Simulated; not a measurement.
# CH4, a composed functional: a self-consistent calculation at fixed positions

Program: an electronic-structure code (development build), plane waves with its own PAW datasets. The system is an isolated atom, molecule or cluster in a periodic box.

## Input

Lengths are in Å, energies in eV and positions fractional. Keys for the starting density, mixing and convergence are left out.

```yaml
crystal:
  lattice:
    - [11.298902, 0.0, 0.0]
    - [0.0, 11.060335, 0.0]
    - [0.0, 0.0, 11.217679]
  atoms:
    - { symbol: C, position: [0.489235915, 0.478069611, 0.523185012] }
    - { symbol: H, position: [0.422679134, 0.431796168, 0.574260376] }
    - { symbol: H, position: [0.485888172, 0.568203832, 0.525924892] }
    - { symbol: H, position: [0.577320866, 0.453991103, 0.534459093] }
    - { symbol: H, position: [0.469009227, 0.457226132, 0.425739624] }
kpoints:
  mp_grid: { grid: [1, 1, 1], shift: [0, 0, 0] }
magnetization:
  spin_polarized: false
scf:
  occupations: { method: fixed }
hamiltonian:
  pseudopotentials: { kind: paw }
  xc: { preset: r2scan0, exx: 0.274 }
basis:
  ecutwfc: 500
```

## Result

- Free energy: -316.2764 eV per cell, -63.2553 eV per atom (its zero depends on the PAW datasets)
- Valence electrons: 8
- k-points at the start of the run: 1
- Spin: not polarised

Electrons near each atom are the smooth valence density's integral over a sphere (radii in Å: C 1.06, H 0.66). The spheres may overlap, only waves up to 11 Å⁻¹ are summed, and the values aren't ionic charges.

| Atom | Electrons |
|---|---|
| C 1 | 4.74 |
| H 2 | 0.89 |
| H 3 | 1.00 |
| H 4 | 0.94 |
| H 5 | 0.82 |

Long-wave Fourier components of the smooth valence density, as its integral over the cell times exp(-iG·r), in electrons:

| h k l | d, Å | Re | Im |
|---|---|---|---|
| 1 0 0 | 11.299 | -7.50 | -0.54 |
| 0 0 1 | 11.218 | -7.45 | 0.93 |
| 0 1 0 | 11.060 | -7.44 | -1.07 |
| 1 0 1 | 7.961 | 7.05 | -0.37 |
| 1 0 -1 | 7.961 | 6.92 | 1.30 |
| 1 1 0 | 7.904 | 6.88 | 1.44 |
| 1 -1 0 | 7.904 | 7.07 | -0.48 |
| 0 1 1 | 7.876 | 7.06 | 0.11 |
| 0 1 -1 | 7.876 | 6.81 | 1.81 |
| 1 1 1 | 6.461 | -6.59 | -0.54 |
| 1 1 -1 | 6.461 | -6.28 | -2.02 |
| 1 -1 1 | 6.461 | -6.54 | 1.24 |
| 1 -1 -1 | 6.461 | -6.63 | -0.35 |
| 2 0 0 | 5.649 | 6.16 | 0.95 |

This state isn't known to be the ground state.
